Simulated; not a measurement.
# Ru4Ge4Hf4, r2SCAN: a self-consistent calculation at fixed positions

Program: an electronic-structure code (development build), plane waves with its own PAW datasets. The cell is a known structure type with other elements put in, then strained and with its atoms displaced. It was generated, and needn't be a real material.

## Input

Lengths are in Å, energies in eV and positions fractional. Keys for the starting density, mixing and convergence are left out.

```yaml
crystal:
  lattice:
    - [6.842946, 0.030835, 0.016124]
    - [0.019113, 4.306088, -0.025154]
    - [0.017142, -0.043143, 7.274727]
  atoms:
    - { symbol: Ru, position: [0.151752, 0.263325, 0.57883] }
    - { symbol: Ru, position: [0.322426, 0.769365, 0.052698] }
    - { symbol: Ru, position: [0.663012, 0.237854, 0.940739] }
    - { symbol: Ru, position: [0.84191, 0.713114, 0.43611] }
    - { symbol: Ge, position: [0.811276, 0.264558, 0.623975] }
    - { symbol: Ge, position: [0.711297, 0.767166, 0.103233] }
    - { symbol: Ge, position: [0.276757, 0.278223, 0.891996] }
    - { symbol: Ge, position: [0.229594, 0.768551, 0.408439] }
    - { symbol: Hf, position: [0.495329, 0.238498, 0.293979] }
    - { symbol: Hf, position: [0.997793, 0.757534, 0.785745] }
    - { symbol: Hf, position: [0.976318, 0.229688, 0.176631] }
    - { symbol: Hf, position: [0.515497, 0.760777, 0.661976] }
kpoints:
  mp_grid: { grid: [3, 4, 3], shift: [0.0, 0.0, 0.5] }
magnetization:
  spin_polarized: false
scf:
  occupations: { method: fermi_dirac, width: 0.0197 }
  lower_state_search: "off"
hamiltonian:
  pseudopotentials: { kind: paw }
  xc: r2scan
basis:
  ecutwfc: 500
```

## Result

- Free energy: -103713.4435 eV per cell, -8642.7870 eV per atom (its zero depends on the PAW datasets)
- Energy extrapolated to zero smearing: -103713.4408 eV per cell
- Valence electrons: 224
- k-points at the start of the run: 19
- Spin: not polarised

Electrons near each atom are the smooth valence density's integral over a sphere (radii in Å: Ru 1.40, Ge 1.40, Hf 1.40). The spheres may overlap, only waves up to 11 Å⁻¹ are summed, and the values aren't ionic charges.

| Atom | Electrons |
|---|---|
| Ru 1 | 15.42 |
| Ru 2 | 15.22 |
| Ru 3 | 15.35 |
| Ru 4 | 15.32 |
| Ge 5 | 13.52 |
| Ge 6 | 13.34 |
| Ge 7 | 13.36 |
| Ge 8 | 13.28 |
| Hf 9 | 23.78 |
| Hf 10 | 23.95 |
| Hf 11 | 23.80 |
| Hf 12 | 23.80 |

Long-wave Fourier components of the smooth valence density, as its integral over the cell times exp(-iG·r), in electrons:

| h k l | d, Å | Re | Im |
|---|---|---|---|
| 0 0 1 | 7.274 | -1.68 | 3.41 |
| 1 0 0 | 6.843 | 3.50 | 4.10 |
| 1 0 1 | 4.996 | 0.30 | 8.85 |
| 1 0 -1 | 4.972 | -3.41 | -6.25 |
| 0 1 0 | 4.306 | 4.63 | -0.03 |
| 0 1 -1 | 3.725 | 32.5 | -6.05 |
| 0 1 1 | 3.686 | -22.8 | -14.8 |
| 1 1 0 | 3.659 | -1.38 | -3.26 |
| 0 0 2 | 3.637 | -13.5 | -15.6 |
| 1 -1 0 | 3.630 | -3.73 | 2.01 |
| 2 0 0 | 3.421 | 17.6 | 5.27 |
| 1 1 -1 | 3.279 | 7.91 | 11.3 |
| 1 -1 1 | 3.264 | -4.71 | 4.73 |
| 1 1 1 | 3.259 | 6.67 | 3.38 |

This state isn't known to be the ground state.
